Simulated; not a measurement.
# Cl2N2Hf2, HSE06: a self-consistent calculation at fixed positions

Program: an electronic-structure code (development build), plane waves with its own PAW datasets. The cell is a known structure type with other elements put in, at an estimated volume. It was generated, and needn't be a real material.

## Input

Lengths are in Å, energies in eV and positions fractional. Keys for the starting density, mixing and convergence are left out.

```yaml
crystal:
  lattice:
    - [4.038231, 0.0, 0.0]
    - [0.0, 3.493195, 0.0]
    - [0.0, 0.0, 8.479647]
  atoms:
    - { symbol: Cl, position: [0.25, 0.25, 0.3393] }
    - { symbol: Cl, position: [0.75, 0.75, 0.6607] }
    - { symbol: "N", position: [0.25, 0.25, 0.959] }
    - { symbol: "N", position: [0.75, 0.75, 0.041] }
    - { symbol: Hf, position: [0.25, 0.75, 0.1] }
    - { symbol: Hf, position: [0.75, 0.25, 0.9] }
kpoints:
  mp_grid: { grid: [3, 3, 1], shift: [0, 0, 0] }
magnetization:
  spin_polarized: false
scf:
  occupations: { method: fermi_dirac }
hamiltonian:
  pseudopotentials: { kind: paw }
  xc: hse06
basis:
  ecutwfc: 420
```

## Result

The hybrid ran on the mesh above. Its free energy and density were then corrected to a 5×5×2 mesh, by adding the change that a PBE run showed between the two meshes.

- Free energy: -34382.6700 eV per cell, -5730.4450 eV per atom (its zero depends on the PAW datasets)
- Valence electrons: 76
- k-points at the start of the run: 4
- Spin: not polarised

Electrons near each atom are the smooth valence density's integral over a sphere (radii in Å: Cl 1.28, N 1.02, Hf 1.40). The spheres may overlap, only waves up to 11 Å⁻¹ are summed, and the values aren't ionic charges.

| Atom | Electrons |
|---|---|
| Cl 1 | 6.23 |
| Cl 2 | 6.23 |
| N 3 | 5.18 |
| N 4 | 5.18 |
| Hf 5 | 24.30 |
| Hf 6 | 24.30 |

Long-wave Fourier components of the smooth valence density, as its integral over the cell times exp(-iG·r), in electrons:

| h k l | d, Å | Re | Im |
|---|---|---|---|
| 0 0 1 | 8.480 | 41.8 | 0.00 |
| 0 0 2 | 4.240 | 16.0 | 0.00 |
| 1 0 1 | 3.646 | -28.1 | 0.00 |
| 1 0 -1 | 3.646 | 28.1 | 0.00 |
| 0 1 1 | 3.230 | 16.5 | 0.00 |
| 0 1 -1 | 3.230 | -16.5 | 0.00 |
| 1 0 2 | 2.924 | -23.0 | 0.00 |
| 1 0 -2 | 2.924 | 23.0 | 0.00 |
| 0 0 3 | 2.826 | 1.14 | 0.00 |
| 0 1 2 | 2.696 | 39.1 | 0.00 |
| 0 1 -2 | 2.696 | -39.1 | 0.00 |
| 1 1 0 | 2.642 | 19.6 | 0.00 |
| 1 -1 0 | 2.642 | -19.6 | 0.00 |
| 1 1 1 | 2.522 | 21.6 | 0.00 |

This state isn't known to be the ground state.
